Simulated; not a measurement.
# Cl8Cr2Rb4, RPBE: a self-consistent calculation at fixed positions

Program: an electronic-structure code (development build), plane waves with its own PAW datasets. The cell is a known structure type with other elements put in, at an estimated volume. It was generated, and needn't be a real material.

## Input

Lengths are in Å, energies in eV and positions fractional. Keys for the starting density, mixing and convergence are left out.

```yaml
crystal:
  lattice:
    - [0.0, 7.25628217, 0.0]
    - [7.83097723, -3.62814109, 0.0]
    - [0.0, 0.0, -7.24619929]
  atoms:
    - { symbol: Cl, position: [0.1496, 0.2992, 0.0] }
    - { symbol: Cl, position: [0.3504, 0.7008, 0.5] }
    - { symbol: Cl, position: [0.8504, 0.7008, 0.0] }
    - { symbol: Cl, position: [0.6496, 0.2992, 0.5] }
    - { symbol: Cl, position: [0.234, 0.0, 0.768] }
    - { symbol: Cl, position: [0.266, 0.0, 0.268] }
    - { symbol: Cl, position: [0.766, 0.0, 0.232] }
    - { symbol: Cl, position: [0.734, 0.0, 0.732] }
    - { symbol: Cr, position: [0.0, 0.0, 0.0] }
    - { symbol: Cr, position: [0.5, 0.0, 0.5] }
    - { symbol: Rb, position: [0.3584, 0.7168, 0.0] }
    - { symbol: Rb, position: [0.1416, 0.2832, 0.5] }
    - { symbol: Rb, position: [0.6416, 0.2832, 0.0] }
    - { symbol: Rb, position: [0.8584, 0.7168, 0.5] }
kpoints:
  mp_grid: { grid: [3, 3, 3], shift: [0.0, 0.0, 0.5] }
magnetization:
  spin_polarized: false
scf:
  occupations: { method: fermi_dirac }
  lower_state_search: "off"
hamiltonian:
  pseudopotentials: { kind: paw }
  xc: rpbe
basis:
  ecutwfc: 420
```

## Result

- Free energy: -28544.1211 eV per cell, -2038.8658 eV per atom (its zero depends on the PAW datasets)
- Energy extrapolated to zero smearing: -28543.7487 eV per cell
- Valence electrons: 120
- k-points at the start of the run: 8
- Spin: not polarised

Electrons near each atom are the smooth valence density's integral over a sphere (radii in Å: Cl 1.28, Cr 1.40, Rb 1.40). The spheres may overlap, only waves up to 11 Å⁻¹ are summed, and the values aren't ionic charges.

| Atom | Electrons |
|---|---|
| Cl 1 | 6.27 |
| Cl 2 | 6.27 |
| Cl 3 | 6.27 |
| Cl 4 | 6.27 |
| Cl 5 | 6.27 |
| Cl 6 | 6.27 |
| Cl 7 | 6.27 |
| Cl 8 | 6.27 |
| Cr 9 | 13.17 |
| Cr 10 | 13.17 |
| Rb 11 | 7.46 |
| Rb 12 | 7.46 |
| Rb 13 | 7.46 |
| Rb 14 | 7.46 |

Long-wave Fourier components of the smooth valence density, as its integral over the cell times exp(-iG·r), in electrons:

| h k l | d, Å | Re | Im |
|---|---|---|---|
| 0 1 0 | 7.831 | 37.4 | 0.00 |
| 1 -1 1 | 4.873 | 20.5 | 0.00 |
| 1 -1 -1 | 4.873 | 20.5 | 0.00 |
| 1 0 1 | 4.873 | 20.5 | 0.00 |
| 1 0 -1 | 4.873 | 20.5 | 0.00 |
| 0 2 0 | 3.916 | 4.57 | 0.00 |
| 1 -2 1 | 3.658 | 22.3 | 0.00 |
| 1 -2 -1 | 3.658 | 22.3 | 0.00 |
| 1 1 1 | 3.658 | 22.3 | 0.00 |
| 1 1 -1 | 3.658 | 22.3 | 0.00 |
| 2 -1 0 | 3.628 | 41.8 | 0.00 |
| 0 0 2 | 3.623 | 41.8 | 0.00 |
| 2 0 0 | 3.292 | -4.75 | 0.00 |
| 2 -2 0 | 3.292 | -4.75 | 0.00 |

This state isn't known to be the ground state.
